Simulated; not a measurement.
# GaHGeCa, PBE: a self-consistent calculation at fixed positions

Program: an electronic-structure code (development build), plane waves with its own PAW datasets. The cell matches entry 4124018 of the Crystallography Open Database, at 0.978 times its volume per atom.

## Input

Lengths are in Å, energies in eV and positions fractional. Keys for the starting density, mixing and convergence are left out.

```yaml
crystal:
  lattice:
    - [2.059811, 3.567693, 0.0]
    - [-2.059811, 3.567693, 0.0]
    - [0.0, 0.0, 4.763335]
  atoms:
    - { symbol: Ga, position: [0.6667, 0.6666, 0.5652] }
    - { symbol: H, position: [0.6667, 0.6666, 0.9293] }
    - { symbol: Ge, position: [0.3333, 0.3334, 0.4243] }
    - { symbol: Ca, position: [0.0, 0.0, 0.0] }
kpoints:
  mp_grid: { grid: [5, 5, 4], shift: [0.0, 0.0, 0.5] }
magnetization:
  spin_polarized: false
scf:
  occupations: { method: fermi_dirac }
  lower_state_search: "off"
hamiltonian:
  pseudopotentials: { kind: paw }
  xc: pbe
basis:
  ecutwfc: 420
```

## Result

- Free energy: -9912.4059 eV per cell, -2478.1015 eV per atom (its zero depends on the PAW datasets)
- Energy extrapolated to zero smearing: -9912.4043 eV per cell
- Valence electrons: 38
- k-points at the start of the run: 30
- Spin: not polarised

Electrons near each atom are the smooth valence density's integral over a sphere (radii in Å: Ga 1.40, H 0.66, Ge 1.40, Ca 1.40). The spheres may overlap, only waves up to 11 Å⁻¹ are summed, and the values aren't ionic charges.

| Atom | Electrons |
|---|---|
| Ga 1 | 12.25 |
| H 2 | 0.66 |
| Ge 3 | 13.07 |
| Ca 4 | 8.48 |

Long-wave Fourier components of the smooth valence density, as its integral over the cell times exp(-iG·r), in electrons:

| h k l | d, Å | Re | Im |
|---|---|---|---|
| 0 0 1 | 4.763 | -12.3 | -0.70 |
| 0 1 0 | 3.568 | -4.36 | 0.00 |
| 1 0 0 | 3.568 | -4.35 | 0.00 |
| 1 1 0 | 3.568 | -4.35 | 0.00 |
| 0 1 1 | 2.856 | 6.22 | 1.02 |
| 0 1 -1 | 2.856 | 20.3 | 0.49 |
| 1 0 1 | 2.856 | 6.21 | 1.02 |
| 1 0 -1 | 2.856 | 20.3 | 0.49 |
| 1 1 1 | 2.856 | 20.3 | -0.49 |
| 1 1 -1 | 2.856 | 6.21 | -1.02 |
| 0 0 2 | 2.382 | 15.1 | 1.43 |
| 1 2 0 | 2.060 | 18.7 | 0.00 |
| 1 -1 0 | 2.060 | 18.7 | 0.00 |
| 2 1 0 | 2.060 | 18.7 | 0.00 |

This state isn't known to be the ground state.
